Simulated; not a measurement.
# Rb2PbCl6, a composed functional: a self-consistent calculation at fixed positions

Program: an electronic-structure code (development build), plane waves with its own PAW datasets. The cell is a known structure type with other elements put in, at an estimated volume, with no exact symmetry. It was generated, and needn't be a real material.

## Input

Lengths are in Å, energies in eV and positions fractional. Keys for the starting density, mixing and convergence are left out.

```yaml
crystal:
  lattice:
    - [0.0723904, 5.16682341, 5.18360512]
    - [5.18450182, 0.10612119, 5.14987432]
    - [5.19246765, 5.14105845, 0.09815536]
  atoms:
    - { symbol: Rb, position: [0.251669, 0.244265, 0.256355] }
    - { symbol: Rb, position: [0.749872, 0.747969, 0.752501] }
    - { symbol: Pb, position: [0.003986, 0.011783, 0.99376] }
    - { symbol: Cl, position: [0.751942, 0.238285, 0.241067] }
    - { symbol: Cl, position: [0.244221, 0.75412, 0.246274] }
    - { symbol: Cl, position: [0.227995, 0.759465, 0.766538] }
    - { symbol: Cl, position: [0.754968, 0.237742, 0.770839] }
    - { symbol: Cl, position: [0.234789, 0.236238, 0.766459] }
    - { symbol: Cl, position: [0.757539, 0.76348, 0.234651] }
kpoints:
  mp_grid: { grid: [3, 3, 3], shift: [0.0, 0.5, 0.0] }
magnetization:
  spin_polarized: false
scf:
  occupations: { method: fermi_dirac }
  lower_state_search: "off"
hamiltonian:
  pseudopotentials: { kind: paw }
  xc: { exchange: r2scan, correlation: pbe }
basis:
  ecutwfc: 500
```

## Result

- Free energy: -24990.2274 eV per cell, -2776.6919 eV per atom (its zero depends on the PAW datasets)
- Energy extrapolated to zero smearing: -24990.2274 eV per cell
- Valence electrons: 74
- k-points at the start of the run: 14
- Spin: not polarised

Electrons near each atom are the smooth valence density's integral over a sphere (radii in Å: Rb 1.40, Pb 1.40, Cl 1.28). The spheres may overlap, only waves up to 11 Å⁻¹ are summed, and the values aren't ionic charges.

| Atom | Electrons |
|---|---|
| Rb 1 | 7.45 |
| Rb 2 | 7.45 |
| Pb 3 | 12.11 |
| Cl 4 | 6.27 |
| Cl 5 | 6.25 |
| Cl 6 | 6.26 |
| Cl 7 | 6.29 |
| Cl 8 | 6.31 |
| Cl 9 | 6.25 |

Long-wave Fourier components of the smooth valence density, as the integral over the cell of the density times exp(-iG·r), in electrons:

| h k l | d, Å | Re | Im |
|---|---|---|---|
| 1 1 1 | 6.023 | 13.8 | -0.57 |
| 1 0 0 | 5.911 | 13.4 | -0.15 |
| 0 0 1 | 5.870 | 14.2 | 0.29 |
| 0 1 0 | 5.858 | 13.9 | -0.71 |
| 0 1 1 | 5.152 | 8.93 | -0.49 |
| 1 1 0 | 5.116 | 8.89 | -0.50 |
| 1 0 1 | 5.099 | 8.86 | 1.82 |
| 2 1 1 | 3.659 | 10.1 | -0.13 |
| 1 2 1 | 3.652 | 10.2 | -1.69 |
| 1 1 2 | 3.652 | 10.3 | 0.11 |
| 1 0 -1 | 3.608 | 10.2 | -0.84 |
| 1 -1 0 | 3.596 | 10.1 | 0.04 |
| 0 1 -1 | 3.566 | 10.1 | -0.91 |
| 1 2 2 | 3.133 | 6.94 | -0.82 |

This state isn't known to be the ground state.
